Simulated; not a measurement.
# Zn2Pd2, PBEsol: a self-consistent calculation at fixed positions

Program: an electronic-structure code (development build), plane waves with its own PAW datasets. The cell is a slab in vacuum. It was generated, and needn't be a real material.

## Input

Lengths are in Å, energies in eV and positions fractional. Keys for the starting density, mixing and convergence are left out.

```yaml
crystal:
  lattice:
    - [4.065175, 0.0, 0.0]
    - [-0.081751, 4.268485, 0.0]
    - [0.0, 0.0, 12.643168]
  atoms:
    - { symbol: Zn, position: [0.03043, 0.485098, 0.064667] }
    - { symbol: Zn, position: [0.516478, 0.048154, 0.068686] }
    - { symbol: Pd, position: [0.0328, 0.012802, 0.211035] }
    - { symbol: Pd, position: [0.570574, 0.551809, 0.186069] }
kpoints:
  mp_grid: { grid: [5, 4, 1], shift: [0.5, 0.0, 0.0] }
magnetization:
  spin_polarized: false
scf:
  occupations: { method: fermi_dirac, width: 0.0622 }
  lower_state_search: "off"
hamiltonian:
  pseudopotentials: { kind: paw }
  xc: pbesol
basis:
  ecutwfc: 420
```

## Result

- Free energy: -20372.9862 eV per cell, -5093.2466 eV per atom (its zero depends on the PAW datasets)
- Energy extrapolated to zero smearing: -20372.9692 eV per cell
- Valence electrons: 60
- k-points at the start of the run: 11
- Spin: not polarised

Electrons near each atom are the smooth valence density's integral over a sphere (radii in Å: Zn 1.40, Pd 1.40). The spheres may overlap, only waves up to 11 Å⁻¹ are summed, and the values aren't ionic charges.

| Atom | Electrons |
|---|---|
| Zn 1 | 11.15 |
| Zn 2 | 11.13 |
| Pd 3 | 17.07 |
| Pd 4 | 17.21 |

Long-wave Fourier components of the smooth valence density, as its integral over the cell times exp(-iG·r), in electrons:

| h k l | d, Å | Re | Im |
|---|---|---|---|
| 0 0 1 | 12.643 | 32.4 | -42.7 |
| 0 0 2 | 6.322 | -11.0 | -35.5 |
| 0 1 0 | 4.269 | 0.29 | -0.41 |
| 0 0 3 | 4.214 | -17.1 | -3.08 |
| 1 0 0 | 4.064 | 0.93 | 2.33 |
| 0 1 1 | 4.044 | -0.78 | -3.37 |
| 0 1 -1 | 4.044 | -3.75 | -0.58 |
| 1 0 1 | 3.869 | 0.80 | -0.51 |
| 1 0 -1 | 3.869 | -4.01 | 2.23 |
| 0 1 2 | 3.538 | -3.69 | -1.62 |
| 0 1 -2 | 3.538 | -3.35 | -7.08 |
| 1 0 2 | 3.419 | -0.62 | 0.70 |
| 1 0 -2 | 3.419 | -5.00 | -4.84 |
| 0 0 4 | 3.161 | 4.20 | 5.01 |

This state isn't known to be the ground state.
